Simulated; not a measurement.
# AsF6Cr, PBE +U with spin-orbit coupling: a self-consistent calculation at fixed positions

Program: an electronic-structure code (development build), plane waves with its own PAW datasets. The cell is a known structure type with other elements put in, at an estimated volume. It was generated, and needn't be a real material.

## Input

Lengths are in Å, energies in eV and positions fractional. Keys for the starting density, mixing and convergence are left out.

```yaml
crystal:
  lattice:
    - [3.50288739, 2.022392, 2.27439136]
    - [-3.50288739, 2.022392, 2.27439136]
    - [0.0, -4.04478399, 2.27439136]
  atoms:
    - { symbol: As, position: [0.5, 0.5, 0.5] }
    - { symbol: F, position: [0.26, 0.897, 0.26] }
    - { symbol: F, position: [0.26, 0.26, 0.897] }
    - { symbol: F, position: [0.897, 0.26, 0.26] }
    - { symbol: F, position: [0.74, 0.103, 0.74] }
    - { symbol: F, position: [0.103, 0.74, 0.74] }
    - { symbol: F, position: [0.74, 0.74, 0.103] }
    - { symbol: Cr, position: [0.0, 0.0, 0.0], spin: 3, spin_axis: [0.40517, 0.87753, 0.25647] }
kpoints:
  mp_grid: { grid: [4, 4, 4], shift: [0.5, 0.5, 0.5] }
magnetization:
  noncollinear: true
  spin_orbit: true
scf:
  occupations: { method: fermi_dirac, width: 0.0759 }
hamiltonian:
  pseudopotentials: { kind: paw_fr }
  xc: pbe
  hubbard:
    projectors: all-electron-ortho-atomic
    sites: [{ species: Cr, l: d, u: 6.2, j: 0.81 }]
basis:
  ecutwfc: 420
```

## Result

- Free energy: -13077.0773 eV per cell, -1634.6347 eV per atom (its zero depends on the PAW datasets)
- Energy extrapolated to zero smearing: -13077.0501 eV per cell
- Valence electrons: 71
- k-points at the start of the run: 32
- Spin: spinor wavefunctions
- Total spin moment of the cell: about (0.3, -0.1, 3.0) μB

Electrons near each atom are the smooth valence density's integral over a sphere (radii in Å: As 1.40, F 0.96, Cr 1.40). The spheres may overlap, only waves up to 11 Å⁻¹ are summed, and the values aren't ionic charges. The spin moments are the program's own, under a smooth weight round each atom that overlaps its neighbours', so an atom can show some of a neighbour's spin and they needn't add up to the total.

| Atom | Electrons | Spin moment (x, y, z), μB |
|---|---|---|
| As 1 | 12.89 | 0.04, -0.01, 0.30 |
| F 2 | 6.74 | 0.03, -0.01, 0.24 |
| F 3 | 6.74 | 0.03, -0.01, 0.23 |
| F 4 | 6.74 | 0.03, -0.01, 0.23 |
| F 5 | 6.74 | 0.03, -0.01, 0.24 |
| F 6 | 6.74 | 0.03, -0.01, 0.23 |
| F 7 | 6.74 | 0.03, -0.01, 0.23 |
| Cr 8 | 16.67 | 0.24, -0.08, 2.19 |

Eigenvalues of the Hubbard occupation matrices (spin and orbital together):

- Cr 8 3d: 0.11 0.12 0.13 0.26 0.26 0.29 0.29 0.72 0.95 0.96

Long-wave Fourier components of the smooth valence density, as its integral over the cell times exp(-iG·r), in electrons:

| h k l | d, Å | Re | Im |
|---|---|---|---|
| 1 0 0 | 4.534 | 7.90 | 0.00 |
| 0 1 0 | 4.534 | 7.92 | 0.00 |
| 0 0 1 | 4.534 | 7.90 | 0.00 |
| 1 -1 0 | 3.503 | 16.9 | 0.00 |
| 1 0 -1 | 3.503 | 16.9 | 0.00 |
| 0 1 -1 | 3.503 | 16.9 | 0.00 |
| 0 1 1 | 2.974 | 19.9 | 0.00 |
| 1 0 1 | 2.974 | 19.9 | 0.00 |
| 1 1 0 | 2.974 | 19.9 | 0.00 |
| 1 -1 1 | 2.772 | 8.58 | 0.00 |
| 1 -1 -1 | 2.772 | 8.59 | 0.00 |
| 1 1 -1 | 2.772 | 8.59 | 0.00 |
| 1 1 1 | 2.274 | -24.0 | 0.00 |
| 2 0 0 | 2.267 | 0.08 | 0.00 |

This state isn't known to be the ground state.
